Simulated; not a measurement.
# Cu2FeC6N6, PBE: a self-consistent calculation at fixed positions

Program: an electronic-structure code (development build), plane waves with its own PAW datasets. The cell matches entry 1010358 of the Crystallography Open Database, at 1.044 times its volume per atom.

## Input

Lengths are in Å, energies in eV and positions fractional. Keys for the starting density, mixing and convergence are left out.

```yaml
crystal:
  lattice:
    - [0.0, 5.062034, 5.062034]
    - [5.062034, 0.0, 5.062034]
    - [5.062034, 5.062034, 0.0]
  atoms:
    - { symbol: Cu, position: [0.5, 0.5, 0.5] }
    - { symbol: Cu, position: [0.25, 0.25, 0.25] }
    - { symbol: Fe, position: [0.0, 0.0, 0.0] }
    - { symbol: C, position: [0.81, 0.19, 0.19] }
    - { symbol: C, position: [0.81, 0.19, 0.81] }
    - { symbol: C, position: [0.19, 0.81, 0.81] }
    - { symbol: C, position: [0.19, 0.81, 0.19] }
    - { symbol: C, position: [0.81, 0.81, 0.19] }
    - { symbol: C, position: [0.19, 0.19, 0.81] }
    - { symbol: "N", position: [0.69, 0.31, 0.31] }
    - { symbol: "N", position: [0.69, 0.31, 0.69] }
    - { symbol: "N", position: [0.31, 0.69, 0.69] }
    - { symbol: "N", position: [0.31, 0.69, 0.31] }
    - { symbol: "N", position: [0.69, 0.69, 0.31] }
    - { symbol: "N", position: [0.31, 0.31, 0.69] }
kpoints:
  mp_grid: { grid: [3, 3, 3], shift: [0.0, 0.0, 0.0] }
magnetization:
  spin_polarized: false
scf:
  occupations: { method: fermi_dirac }
  lower_state_search: "off"
hamiltonian:
  pseudopotentials: { kind: paw }
  xc: pbe
basis:
  ecutwfc: 420
```

## Result

- Free energy: -21529.0088 eV per cell, -1435.2673 eV per atom (its zero depends on the PAW datasets)
- Energy extrapolated to zero smearing: -21528.8156 eV per cell
- Valence electrons: 108
- k-points at the start of the run: 4
- Spin: not polarised

Electrons near each atom are the smooth valence density's integral over a sphere (radii in Å: Cu 1.40, Fe 1.40, C 1.06, N 1.02). The spheres may overlap, only waves up to 11 Å⁻¹ are summed, and the values aren't ionic charges.

| Atom | Electrons |
|---|---|
| Cu 1 | 19.80 |
| Cu 2 | 17.64 |
| Fe 3 | 17.24 |
| C 4 | 4.40 |
| C 5 | 4.40 |
| C 6 | 4.40 |
| C 7 | 4.40 |
| C 8 | 4.40 |
| C 9 | 4.40 |
| N 10 | 5.24 |
| N 11 | 5.24 |
| N 12 | 5.24 |
| N 13 | 5.24 |
| N 14 | 5.24 |
| N 15 | 5.24 |

Long-wave Fourier components of the smooth valence density, as its integral over the cell times exp(-iG·r), in electrons:

| h k l | d, Å | Re | Im |
|---|---|---|---|
| 0 1 0 | 5.845 | -5.35 | -17.2 |
| 1 0 0 | 5.845 | -5.35 | -17.2 |
| 1 1 1 | 5.845 | -5.35 | 17.2 |
| 0 0 1 | 5.845 | -5.35 | -17.2 |
| 0 1 1 | 5.062 | 33.4 | 0.00 |
| 1 0 1 | 5.062 | 33.4 | 0.00 |
| 1 1 0 | 5.062 | 33.4 | 0.00 |
| 1 -1 0 | 3.579 | 37.5 | 0.00 |
| 1 2 1 | 3.579 | 37.5 | 0.00 |
| 2 1 1 | 3.579 | 37.5 | 0.00 |
| 0 1 -1 | 3.579 | 37.5 | 0.00 |
| 1 0 -1 | 3.579 | 37.5 | 0.00 |
| 1 1 2 | 3.579 | 37.5 | 0.00 |
| 0 2 1 | 3.053 | -2.47 | 14.7 |

This state isn't known to be the ground state.
